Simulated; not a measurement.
# Pr2Pd6, PBE +U: a self-consistent calculation at fixed positions

Program: an electronic-structure code (development build), plane waves with its own PAW datasets. The cell is a known structure type with other elements put in, at an estimated volume. It was generated, and needn't be a real material.

## Input

Lengths are in Å, energies in eV and positions fractional. Keys for the starting density, mixing and convergence are left out.

```yaml
crystal:
  lattice:
    - [8.47070715, 0.0, 0.0]
    - [0.0, 4.23535357, 0.0]
    - [0.0, 0.0, 4.23535357]
  atoms:
    - { symbol: Pr, position: [0.0, 0.0, 0.0], spin: 2.0 }
    - { symbol: Pr, position: [0.5, 0.0, 0.0], spin: 2.0 }
    - { symbol: Pd, position: [0.0, 0.5, 0.5], spin: 1.0 }
    - { symbol: Pd, position: [0.5, 0.5, 0.5], spin: 1.0 }
    - { symbol: Pd, position: [0.25, 0.0, 0.5], spin: 1.0 }
    - { symbol: Pd, position: [0.75, 0.0, 0.5], spin: 1.0 }
    - { symbol: Pd, position: [0.25, 0.5, 0.0], spin: 1.0 }
    - { symbol: Pd, position: [0.75, 0.5, 0.0], spin: 1.0 }
kpoints:
  mp_grid: { grid: [2, 4, 4], shift: [0.5, 0.0, 0.0] }
magnetization:
  spin_polarized: true
scf:
  occupations: { method: fermi_dirac }
hamiltonian:
  pseudopotentials: { kind: paw }
  xc: pbe
  hubbard:
    projectors: all-electron-ortho-atomic
    sites:
      - { species: Pd, l: d, u_eff: 2.18 }
      - { species: Pr, l: f, u_eff: 5.55 }
basis:
  ecutwfc: 420
```

## Result

- Free energy: -55707.5539 eV per cell, -6963.4442 eV per atom (its zero depends on the PAW datasets)
- Energy extrapolated to zero smearing: -55707.5239 eV per cell
- Valence electrons: 134
- k-points at the start of the run: 16 (the crystal's symmetry wasn't imposed)
- Spin: collinear
- Total spin moment of the cell: about 4.1 μB

Electrons near each atom are the smooth valence density's integral over a sphere (radii in Å: Pr 1.40, Pd 1.40). The spheres may overlap, only waves up to 11 Å⁻¹ are summed, and the values aren't ionic charges. The spin moments are the program's own, from other spheres that don't overlap.

| Atom | Electrons | Spin moment, μB |
|---|---|---|
| Pr 1 | 10.45 | 1.99 |
| Pr 2 | 10.45 | 1.99 |
| Pd 3 | 17.29 | 0.00 |
| Pd 4 | 17.29 | 0.00 |
| Pd 5 | 17.29 | -0.01 |
| Pd 6 | 17.29 | -0.01 |
| Pd 7 | 17.29 | -0.01 |
| Pd 8 | 17.29 | -0.01 |

Long-wave Fourier components of the smooth valence density, as its integral over the cell times exp(-iG·r), in electrons:

| h k l | d, Å | Re | Im |
|---|---|---|---|
| 2 0 0 | 4.235 | -12.6 | 0.00 |
| 0 0 1 | 4.235 | -12.6 | 0.00 |
| 0 1 0 | 4.235 | -12.6 | 0.00 |
| 2 0 1 | 2.995 | -12.2 | 0.00 |
| 2 0 -1 | 2.995 | -12.2 | 0.00 |
| 2 1 0 | 2.995 | -12.2 | 0.00 |
| 2 -1 0 | 2.995 | -12.2 | 0.00 |
| 0 1 1 | 2.995 | -12.2 | 0.00 |
| 0 1 -1 | 2.995 | -12.2 | 0.00 |
| 1 1 1 | 2.824 | -0.02 | 0.00 |
| 1 1 -1 | 2.824 | 0.02 | 0.00 |
| 1 -1 1 | 2.824 | 0.02 | 0.00 |
| 1 -1 -1 | 2.824 | -0.02 | 0.00 |
| 2 1 1 | 2.445 | 65.6 | 0.00 |

This state isn't known to be the ground state. An open f shell has many self-consistent states, and a run often ends in a higher one.
